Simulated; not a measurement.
# Sr4N8H16, LDA: a self-consistent calculation at fixed positions

Program: an electronic-structure code (development build), plane waves with its own PAW datasets. The cell is disordered. It was generated, and needn't be a real material.

## Input

Lengths are in Å, energies in eV and positions fractional. Keys for the starting density, mixing and convergence are left out.

```yaml
crystal:
  lattice:
    - [7.034993, 1.273845, -1.295167]
    - [0.01933, 6.088449, 0.084109]
    - [-0.02229, 0.479156, 8.15077]
  atoms:
    - { symbol: Sr, position: [0.222436, 0.844612, 0.886511] }
    - { symbol: Sr, position: [0.186264, 0.114533, 0.292131] }
    - { symbol: Sr, position: [0.63441, 0.405585, 0.388921] }
    - { symbol: Sr, position: [0.657265, 0.872082, 0.676403] }
    - { symbol: "N", position: [0.141021, 0.653822, 0.209522] }
    - { symbol: "N", position: [0.340476, 0.430474, 0.097788] }
    - { symbol: "N", position: [0.004882, 0.665612, 0.471846] }
    - { symbol: "N", position: [0.928496, 0.586057, 0.947688] }
    - { symbol: "N", position: [0.297291, 0.641291, 0.514876] }
    - { symbol: "N", position: [0.79246, 0.024315, 0.221533] }
    - { symbol: "N", position: [0.009864, 0.258344, 0.684821] }
    - { symbol: "N", position: [0.846101, 0.713228, 0.150398] }
    - { symbol: H, position: [0.816202, 0.446761, 0.790565] }
    - { symbol: H, position: [0.603003, 0.759667, 0.161448] }
    - { symbol: H, position: [0.490692, 0.043197, 0.136067] }
    - { symbol: H, position: [0.009044, 0.377148, 0.485183] }
    - { symbol: H, position: [0.955141, 0.499965, 0.308035] }
    - { symbol: H, position: [0.703135, 0.276738, 0.0726] }
    - { symbol: H, position: [0.155977, 0.384923, 0.944741] }
    - { symbol: H, position: [0.597149, 0.454559, 0.860919] }
    - { symbol: H, position: [0.523313, 0.847567, 0.302319] }
    - { symbol: H, position: [0.879483, 0.104577, 0.86119] }
    - { symbol: H, position: [0.04682, 0.922585, 0.538736] }
    - { symbol: H, position: [0.962163, 0.552669, 0.665217] }
    - { symbol: H, position: [0.460908, 0.536193, 0.703301] }
    - { symbol: H, position: [0.283954, 0.906693, 0.586932] }
    - { symbol: H, position: [0.992291, 0.299648, 0.992614] }
    - { symbol: H, position: [0.776174, 0.254226, 0.711447] }
kpoints:
  mp_grid: { grid: [3, 3, 3], shift: [0.0, 0.5, 0.0] }
magnetization:
  spin_polarized: false
scf:
  occupations: { method: fermi_dirac }
  lower_state_search: "off"
hamiltonian:
  pseudopotentials: { kind: paw }
  xc: lda
total_charge: 1
basis:
  ecutwfc: 420
```

## Result

- Free energy: -16986.9510 eV per cell, -606.6768 eV per atom (its zero depends on the PAW datasets)
- Energy extrapolated to zero smearing: -16986.7733 eV per cell
- Valence electrons: 95
- k-points at the start of the run: 14
- Spin: not polarised

Electrons near each atom are the smooth valence density's integral over a sphere (radii in Å: Sr 1.40, N 1.02, H 0.66). The spheres may overlap, only waves up to 11 Å⁻¹ are summed, and the values aren't ionic charges.

| Atom | Electrons |
|---|---|
| Sr 1 | 7.93 |
| Sr 2 | 7.95 |
| Sr 3 | 7.94 |
| Sr 4 | 7.94 |
| N 5 | 4.19 |
| N 6 | 4.28 |
| N 7 | 4.27 |
| N 8 | 4.30 |
| N 9 | 4.24 |
| N 10 | 4.23 |
| N 11 | 4.29 |
| N 12 | 4.23 |
| H 13 | 0.47 |
| H 14 | 0.46 |
| H 15 | 0.43 |
| H 16 | 0.49 |
| H 17 | 0.47 |
| H 18 | 0.41 |
| H 19 | 0.43 |
| H 20 | 0.46 |
| H 21 | 0.51 |
| H 22 | 0.50 |
| H 23 | 0.47 |
| H 24 | 0.45 |
| H 25 | 0.48 |
| H 26 | 0.52 |
| H 27 | 0.46 |
| H 28 | 0.51 |

Long-wave Fourier components of the smooth valence density, as its integral over the cell times exp(-iG·r), in electrons:

| h k l | d, Å | Re | Im |
|---|---|---|---|
| 0 0 1 | 8.001 | -3.24 | -8.75 |
| 1 0 0 | 7.027 | 12.6 | -2.18 |
| 0 1 0 | 5.961 | -5.74 | 11.2 |
| 1 0 -1 | 5.848 | 6.49 | -3.28 |
| 1 1 0 | 5.048 | 1.19 | 1.52 |
| 0 1 1 | 5.042 | -3.90 | 5.45 |
| 1 0 1 | 4.850 | 0.85 | -3.35 |
| 0 1 -1 | 4.555 | 5.10 | -1.06 |
| 1 1 -1 | 4.357 | -12.7 | 4.66 |
| 1 1 1 | 4.186 | 5.36 | 2.64 |
| 1 -1 0 | 4.169 | -3.69 | -2.33 |
| 1 -1 -1 | 4.013 | 8.75 | 4.66 |
| 0 0 2 | 4.000 | -6.83 | -1.32 |
| 1 0 -2 | 3.794 | -5.03 | -7.43 |

This state isn't known to be the ground state.
